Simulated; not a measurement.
# YGe2Cu2, a composed functional: a self-consistent calculation at fixed positions

Program: an electronic-structure code (development build), plane waves with its own PAW datasets. The cell is a known structure type with other elements put in, at an estimated volume. It was generated, and needn't be a real material.

## Input

Lengths are in Å, energies in eV and positions fractional. Keys for the starting density, mixing and convergence are left out.

```yaml
crystal:
  lattice:
    - [0.0, 4.075116, 0.0]
    - [4.075116, 0.0, 0.0]
    - [2.037558, 2.037558, -5.068816]
  atoms:
    - { symbol: "Y", position: [0.0, 0.0, 0.0] }
    - { symbol: Ge, position: [0.378, 0.378, 0.244] }
    - { symbol: Ge, position: [0.622, 0.622, 0.756] }
    - { symbol: Cu, position: [0.75, 0.25, 0.5], spin: 1.0 }
    - { symbol: Cu, position: [0.25, 0.75, 0.5], spin: 1.0 }
kpoints:
  mp_grid: { grid: [3, 3, 2], shift: [0, 0, 0] }
magnetization:
  spin_polarized: true
scf:
  occupations: { method: methfessel_paxton, width: 0.0322 }
hamiltonian:
  pseudopotentials: { kind: paw }
  xc:
    exchange: pbe
    correlation: pbe
    exx: { coeff: 0.252, omega: 0.165 }
basis:
  ecutwfc: 420
```

## Result

The hybrid ran on the mesh above. Its free energy and density were then corrected to a 5×5×4 mesh, by adding the change that a PBE run showed between the two meshes.

- Free energy: -25694.0495 eV per cell, -5138.8099 eV per atom (its zero depends on the PAW datasets)
- Valence electrons: 77
- Spin: collinear
- Total spin moment of the cell: about 0.0 μB

Electrons near each atom are the smooth valence density's integral over a sphere (radii in Å: Y 1.40, Ge 1.40, Cu 1.40). The spheres may overlap, only waves up to 11 Å⁻¹ are summed, and the values aren't ionic charges. The spin moments are the program's own, from other spheres that don't overlap.

| Atom | Electrons | Spin moment, μB |
|---|---|---|
| Y 1 | 8.92 | 0.02 |
| Ge 2 | 13.26 | 0.01 |
| Ge 3 | 13.26 | 0.01 |
| Cu 4 | 18.84 | 0.01 |
| Cu 5 | 18.84 | 0.01 |

Long-wave Fourier components of the smooth valence density, as its integral over the cell times exp(-iG·r), in electrons:

| h k l | d, Å | Re | Im |
|---|---|---|---|
| 0 0 1 | 5.069 | -25.4 | 0.00 |
| 0 1 0 | 3.781 | -9.15 | 0.00 |
| 0 1 1 | 3.781 | -9.14 | 0.00 |
| 1 0 0 | 3.781 | -9.14 | 0.00 |
| 1 0 1 | 3.781 | -9.14 | 0.00 |
| 1 1 1 | 2.881 | -4.95 | 0.00 |
| 1 -1 0 | 2.881 | -4.95 | 0.00 |
| 0 1 2 | 2.601 | 16.2 | 0.00 |
| 0 1 -1 | 2.601 | 16.1 | 0.00 |
| 1 0 2 | 2.601 | 16.1 | 0.00 |
| 1 0 -1 | 2.601 | 16.2 | 0.00 |
| 0 0 2 | 2.534 | 13.5 | 0.00 |
| 1 1 0 | 2.505 | 31.4 | 0.00 |
| 1 1 2 | 2.505 | 31.4 | 0.00 |

This state isn't known to be the ground state.
